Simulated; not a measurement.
# SrFeO2, r2SCAN: a self-consistent calculation at fixed positions

Program: an electronic-structure code (development build), plane waves with its own PAW datasets. The cell is strained, with displaced atoms. It was generated, and needn't be a real material.

## Input

Lengths are in Å, energies in eV and positions fractional. Keys for the starting density, mixing and convergence are left out.

```yaml
crystal:
  lattice:
    - [3.938383, 0.051896, 0.078042]
    - [0.051896, 3.898079, 0.108902]
    - [0.067947, 0.094815, 3.487734]
  atoms:
    - { symbol: Sr, position: [0.543696, 0.481266, 0.543043] }
    - { symbol: Fe, position: [0.97803, 0.980748, 0.016709] }
    - { symbol: O, position: [0.4655, 0.016812, 0.057717] }
    - { symbol: O, position: [0.008358, 0.481302, 0.001346] }
kpoints:
  mp_grid: { grid: [5, 5, 5], shift: [0.5, 0.0, 0.0] }
magnetization:
  spin_polarized: true
scf:
  occupations: { method: fermi_dirac }
hamiltonian:
  pseudopotentials: { kind: paw }
  xc: r2scan
basis:
  ecutwfc: 500
```

## Result

- Free energy: -9181.4090 eV per cell, -2295.3522 eV per atom (its zero depends on the PAW datasets)
- Energy extrapolated to zero smearing: -9181.3883 eV per cell
- Valence electrons: 38
- k-points at the start of the run: 63
- Spin: collinear
- Total spin moment of the cell: about 3.6 μB

Electrons near each atom are the smooth valence density's integral over a sphere (radii in Å: Sr 1.40, Fe 1.40, O 0.95). The spheres may overlap, only waves up to 11 Å⁻¹ are summed, and the values aren't ionic charges. The spin moments are the program's own, from other spheres that don't overlap.

| Atom | Electrons | Spin moment, μB |
|---|---|---|
| Sr 1 | 8.16 | -0.01 |
| Fe 2 | 15.91 | 3.14 |
| O 3 | 5.73 | 0.14 |
| O 4 | 5.75 | 0.15 |

Long-wave Fourier components of the smooth valence density, as the integral over the cell of the density times exp(-iG·r), in electrons:

| h k l | d, Å | Re | Im |
|---|---|---|---|
| 1 0 0 | 3.935 | 6.90 | 2.04 |
| 0 1 0 | 3.893 | 6.64 | -0.32 |
| 0 0 1 | 3.482 | 16.3 | -1.60 |
| 1 1 0 | 2.803 | 6.13 | 1.37 |
| 1 -1 0 | 2.734 | 6.35 | -2.03 |
| 0 1 1 | 2.668 | 14.0 | -2.78 |
| 1 0 1 | 2.659 | 13.9 | -1.34 |
| 1 0 -1 | 2.560 | 14.3 | 0.06 |
| 0 1 -1 | 2.528 | 13.1 | 4.18 |
| 1 1 1 | 2.257 | -0.52 | 3.38 |
| 1 -1 -1 | 2.162 | 0.24 | -0.15 |
| 1 -1 1 | 2.138 | 0.15 | 1.60 |
| 1 1 -1 | 2.116 | -0.57 | 1.12 |
| 2 0 0 | 1.968 | 15.6 | 2.11 |

This state isn't known to be the ground state.
